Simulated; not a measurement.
# O6Ba2YRu, PBE: a self-consistent calculation at fixed positions

Program: an electronic-structure code (development build), plane waves with its own PAW datasets. The cell is disordered. It was generated, and needn't be a real material.

## Input

Lengths are in Å, energies in eV and positions fractional. Keys for the starting density, mixing and convergence are left out.

```yaml
crystal:
  lattice:
    - [5.210111, 0.160548, 1.126967]
    - [0.298871, 5.522779, -0.089739]
    - [0.791007, 0.045581, 5.461304]
  atoms:
    - { symbol: O, position: [0.327396, 0.800311, 0.099161] }
    - { symbol: O, position: [0.949316, 0.434672, 0.768844] }
    - { symbol: O, position: [0.987969, 0.774549, 0.233035] }
    - { symbol: O, position: [0.918672, 0.601284, 0.490563] }
    - { symbol: O, position: [0.800852, 0.618395, 0.027604] }
    - { symbol: O, position: [0.584925, 0.73357, 0.826008] }
    - { symbol: Ba, position: [0.247509, 0.865032, 0.578634] }
    - { symbol: Ba, position: [0.710298, 0.08285, 0.066105] }
    - { symbol: "Y", position: [0.551291, 0.351292, 0.620681] }
    - { symbol: Ru, position: [0.209071, 0.425167, 0.152549] }
kpoints:
  mp_grid: { grid: [4, 3, 4], shift: [0.0, 0.5, 0.5] }
magnetization:
  spin_polarized: false
scf:
  occupations: { method: fermi_dirac }
  lower_state_search: "off"
hamiltonian:
  pseudopotentials: { kind: paw }
  xc: pbe
basis:
  ecutwfc: 420
```

## Result

- Free energy: -25014.6166 eV per cell, -2501.4617 eV per atom (its zero depends on the PAW datasets)
- Energy extrapolated to zero smearing: -25014.4749 eV per cell
- Valence electrons: 83
- k-points at the start of the run: 24
- Spin: not polarised

Electrons near each atom are the smooth valence density's integral over a sphere (radii in Å: O 0.95, Ba 1.40, Y 1.40, Ru 1.40). The spheres may overlap, only waves up to 11 Å⁻¹ are summed, and the values aren't ionic charges.

| Atom | Electrons |
|---|---|
| O 1 | 5.56 |
| O 2 | 5.48 |
| O 3 | 5.56 |
| O 4 | 5.55 |
| O 5 | 5.43 |
| O 6 | 5.53 |
| Ba 7 | 7.48 |
| Ba 8 | 7.58 |
| Y 9 | 8.97 |
| Ru 10 | 15.00 |

Long-wave Fourier components of the smooth valence density, as its integral over the cell times exp(-iG·r), in electrons:

| h k l | d, Å | Re | Im |
|---|---|---|---|
| 0 1 0 | 5.512 | -18.0 | 9.56 |
| 0 0 1 | 5.168 | 10.2 | -4.48 |
| 1 0 0 | 4.979 | 3.89 | -2.61 |
| 1 0 1 | 4.449 | -12.2 | -8.44 |
| 1 1 0 | 3.861 | -8.32 | 5.88 |
| 0 1 -1 | 3.827 | -3.40 | 2.24 |
| 0 1 1 | 3.715 | 1.45 | 1.74 |
| 1 1 1 | 3.550 | 8.96 | 5.12 |
| 1 -1 0 | 3.548 | -7.40 | -3.15 |
| 1 -1 1 | 3.380 | 6.97 | 15.5 |
| 1 0 -1 | 3.086 | 9.57 | 7.70 |
| 1 1 -1 | 2.777 | -19.5 | -2.76 |
| 0 2 0 | 2.756 | -2.02 | 10.3 |
| 1 0 2 | 2.716 | -13.6 | 6.61 |

This state isn't known to be the ground state.
